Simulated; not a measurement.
# V2Be2N2, a composed functional: a self-consistent calculation at fixed positions

Program: an electronic-structure code (development build), plane waves with its own PAW datasets. The cell is a known structure type with other elements put in, at an estimated volume. It was generated, and needn't be a real material.

## Input

Lengths are in Å, energies in eV and positions fractional. Keys for the starting density, mixing and convergence are left out.

```yaml
crystal:
  lattice:
    - [3.232756, 0.0, 0.0]
    - [0.0, 2.822247, 0.0]
    - [0.0, 0.0, 6.76484]
  atoms:
    - { symbol: V, position: [0.0, 0.5, 0.1148] }
    - { symbol: V, position: [0.5, 0.0, 0.8852] }
    - { symbol: Be, position: [0.0, 0.0, 0.3279] }
    - { symbol: Be, position: [0.5, 0.5, 0.6721] }
    - { symbol: "N", position: [0.0, 0.0, 0.9542] }
    - { symbol: "N", position: [0.5, 0.5, 0.0458] }
kpoints:
  mp_grid: { grid: [6, 6, 3], shift: [0.0, 0.0, 0.5] }
magnetization:
  spin_polarized: false
scf:
  occupations: { method: fermi_dirac, width: 0.03 }
  lower_state_search: "off"
hamiltonian:
  pseudopotentials: { kind: paw }
  xc: { exchange: r2scan, correlation: pbe }
basis:
  ecutwfc: 500
```

## Result

- Free energy: -6781.6461 eV per cell, -1130.2744 eV per atom (its zero depends on the PAW datasets)
- Energy extrapolated to zero smearing: -6781.6413 eV per cell
- Valence electrons: 40
- k-points at the start of the run: 32
- Spin: not polarised

Electrons near each atom are the smooth valence density's integral over a sphere (radii in Å: V 1.40, Be 1.31, N 1.02). The spheres may overlap, only waves up to 11 Å⁻¹ are summed, and the values aren't ionic charges.

| Atom | Electrons |
|---|---|
| V 1 | 15.37 |
| V 2 | 15.37 |
| Be 3 | 2.08 |
| Be 4 | 2.08 |
| N 5 | 5.78 |
| N 6 | 5.78 |

Long-wave Fourier components of the smooth valence density, as its integral over the cell times exp(-iG·r), in electrons:

| h k l | d, Å | Re | Im |
|---|---|---|---|
| 0 0 1 | 6.765 | 25.0 | 0.00 |
| 0 0 2 | 3.382 | 7.45 | 0.00 |
| 1 0 1 | 2.917 | 0.00 | -10.0 |
| 1 0 -1 | 2.917 | 0.00 | 10.0 |
| 0 1 1 | 2.605 | 0.00 | 11.2 |
| 0 1 -1 | 2.605 | 0.00 | -11.2 |
| 1 0 2 | 2.337 | 0.00 | -10.2 |
| 1 0 -2 | 2.337 | 0.00 | 10.2 |
| 0 0 3 | 2.255 | -3.36 | 0.00 |
| 0 1 2 | 2.167 | 0.00 | 14.9 |
| 0 1 -2 | 2.167 | 0.00 | -14.9 |
| 1 1 0 | 2.126 | -7.37 | 0.00 |
| 1 -1 0 | 2.126 | -7.37 | 0.00 |
| 1 1 1 | 2.028 | -4.31 | 0.00 |

This state isn't known to be the ground state.
